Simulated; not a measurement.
# NaSe, a composed functional: a self-consistent calculation at fixed positions

Program: an electronic-structure code (development build), plane waves with its own PAW datasets. The cell is a known structure type with other elements put in, at an estimated volume. It was generated, and needn't be a real material.

## Input

Lengths are in Å, energies in eV and positions fractional. Keys for the starting density, mixing and convergence are left out.

```yaml
crystal:
  lattice:
    - [0.0, 2.812543, 2.812543]
    - [2.812543, 0.0, 2.812543]
    - [2.812543, 2.812543, 0.0]
  atoms:
    - { symbol: Na, position: [0.0, 0.0, 0.0] }
    - { symbol: Se, position: [0.25, 0.25, 0.25] }
kpoints:
  mp_grid: { grid: [6, 6, 6], shift: [0.0, 0.0, 0.0] }
magnetization:
  spin_polarized: false
scf:
  occupations: { method: fermi_dirac }
  lower_state_search: "off"
hamiltonian:
  pseudopotentials: { kind: paw }
  xc:
    exchange: { pbe: { weight: 1.0, kappa: 1.05, mu: 0.1466 } }
    correlation: pbesol
basis:
  ecutwfc: 420
```

## Result

- Free energy: -6917.2643 eV per cell, -3458.6321 eV per atom (its zero depends on the PAW datasets)
- Energy extrapolated to zero smearing: -6917.2145 eV per cell
- Valence electrons: 25
- k-points at the start of the run: 16
- Spin: not polarised

Electrons near each atom are the smooth valence density's integral over a sphere (radii in Å: Na 1.40, Se 1.40). The spheres may overlap, only waves up to 11 Å⁻¹ are summed, and the values aren't ionic charges.

| Atom | Electrons |
|---|---|
| Na 1 | 8.85 |
| Se 2 | 14.93 |

Long-wave Fourier components of the smooth valence density, as its integral over the cell times exp(-iG·r), in electrons:

| h k l | d, Å | Re | Im |
|---|---|---|---|
| 0 0 1 | 3.248 | 6.84 | -11.5 |
| 0 1 0 | 3.248 | 6.84 | -11.5 |
| 1 0 0 | 3.248 | 6.84 | -11.5 |
| 1 1 1 | 3.248 | 6.84 | 11.5 |
| 0 1 1 | 2.812 | -3.93 | 0.00 |
| 1 0 1 | 2.812 | -3.93 | 0.00 |
| 1 1 0 | 2.812 | -3.93 | 0.00 |
| 0 1 -1 | 1.989 | 13.0 | 0.00 |
| 1 0 -1 | 1.989 | 13.0 | 0.00 |
| 1 1 2 | 1.989 | 13.0 | 0.00 |
| 1 -1 0 | 1.989 | 13.0 | 0.00 |
| 1 2 1 | 1.989 | 13.0 | 0.00 |
| 2 1 1 | 1.989 | 13.0 | 0.00 |
| 0 1 2 | 1.696 | 4.60 | 6.50 |

This state isn't known to be the ground state.
